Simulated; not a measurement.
# O8Cu2Co4, PBE +U: a self-consistent calculation at fixed positions

Program: an electronic-structure code (development build), plane waves with its own PAW datasets. The cell is a known structure type with other elements put in, at an estimated volume. It was generated, and needn't be a real material.

## Input

Lengths are in Å, energies in eV and positions fractional. Keys for the starting density, mixing and convergence are left out.

```yaml
crystal:
  lattice:
    - [0.0, 3.95522237, 3.95522237]
    - [3.95522237, 0.0, 3.95522237]
    - [3.95522237, 3.95522237, 0.0]
  atoms:
    - { symbol: O, position: [0.375, 0.375, 0.375] }
    - { symbol: O, position: [0.375, 0.875, 0.875] }
    - { symbol: O, position: [0.375, 0.375, 0.875] }
    - { symbol: O, position: [0.875, 0.375, 0.875] }
    - { symbol: O, position: [0.875, 0.375, 0.375] }
    - { symbol: O, position: [0.875, 0.875, 0.875] }
    - { symbol: O, position: [0.375, 0.875, 0.375] }
    - { symbol: O, position: [0.875, 0.875, 0.375] }
    - { symbol: Cu, position: [0.0, 0.0, 0.0] }
    - { symbol: Cu, position: [0.25, 0.25, 0.25] }
    - { symbol: Co, position: [0.625, 0.625, 0.625] }
    - { symbol: Co, position: [0.125, 0.625, 0.625] }
    - { symbol: Co, position: [0.625, 0.625, 0.125] }
    - { symbol: Co, position: [0.625, 0.125, 0.625] }
kpoints:
  mp_grid: { grid: [4, 4, 4], shift: [0.0, 0.0, 0.0] }
magnetization:
  spin_polarized: true
scf:
  occupations: { method: fermi_dirac, width: 0.0284 }
hamiltonian:
  pseudopotentials: { kind: paw }
  xc: pbe
  hubbard:
    projectors: all-electron-ortho-atomic
    sites:
      - { species: Co, l: d, u: 7.62, j: 0.53 }
      - { species: Cu, l: d, u: 5.21, j: 0.45 }
total_charge: -1
basis:
  ecutwfc: 420
```

## Result

- Free energy: -38255.0785 eV per cell, -2732.5056 eV per atom (its zero depends on the PAW datasets)
- Energy extrapolated to zero smearing: -38255.0724 eV per cell
- Valence electrons: 155
- k-points at the start of the run: 36 (the crystal's symmetry wasn't imposed)
- Spin: collinear
- Total spin moment of the cell: about 7.0 μB

Electrons near each atom are the smooth valence density's integral over a sphere (radii in Å: O 0.95, Cu 1.40, Co 1.39). The spheres may overlap, only waves up to 11 Å⁻¹ are summed, and the values aren't ionic charges. The spin moments are the program's own, from other spheres that don't overlap.

| Atom | Electrons | Spin moment, μB |
|---|---|---|
| O 1 | 5.86 | -0.19 |
| O 2 | 5.86 | -0.20 |
| O 3 | 5.86 | -0.18 |
| O 4 | 5.86 | -0.18 |
| O 5 | 5.86 | -0.20 |
| O 6 | 5.86 | -0.19 |
| O 7 | 5.86 | -0.18 |
| O 8 | 5.86 | -0.18 |
| Cu 9 | 21.25 | -0.67 |
| Cu 10 | 21.25 | -0.67 |
| Co 11 | 17.35 | 2.36 |
| Co 12 | 17.36 | 2.36 |
| Co 13 | 17.35 | 2.36 |
| Co 14 | 17.35 | 2.36 |

Long-wave Fourier components of the smooth valence density, as its integral over the cell times exp(-iG·r), in electrons:

| h k l | d, Å | Re | Im |
|---|---|---|---|
| 0 0 1 | 4.567 | -3.95 | 3.95 |
| 0 1 0 | 4.567 | -3.95 | 3.95 |
| 1 0 0 | 4.567 | -3.99 | 3.99 |
| 1 1 1 | 4.567 | -3.97 | -3.97 |
| 0 1 -1 | 2.797 | 27.9 | 0.00 |
| 1 0 -1 | 2.797 | 27.9 | 0.00 |
| 1 1 2 | 2.797 | 27.9 | 0.00 |
| 1 2 1 | 2.797 | 27.9 | 0.00 |
| 1 -1 0 | 2.797 | 27.9 | 0.00 |
| 2 1 1 | 2.797 | 27.9 | 0.00 |
| 0 1 2 | 2.385 | 28.3 | 28.3 |
| 0 2 1 | 2.385 | 28.3 | 28.3 |
| 1 0 2 | 2.385 | 28.2 | 28.2 |
| 1 1 -1 | 2.385 | 28.3 | -28.3 |

This state isn't known to be the ground state.
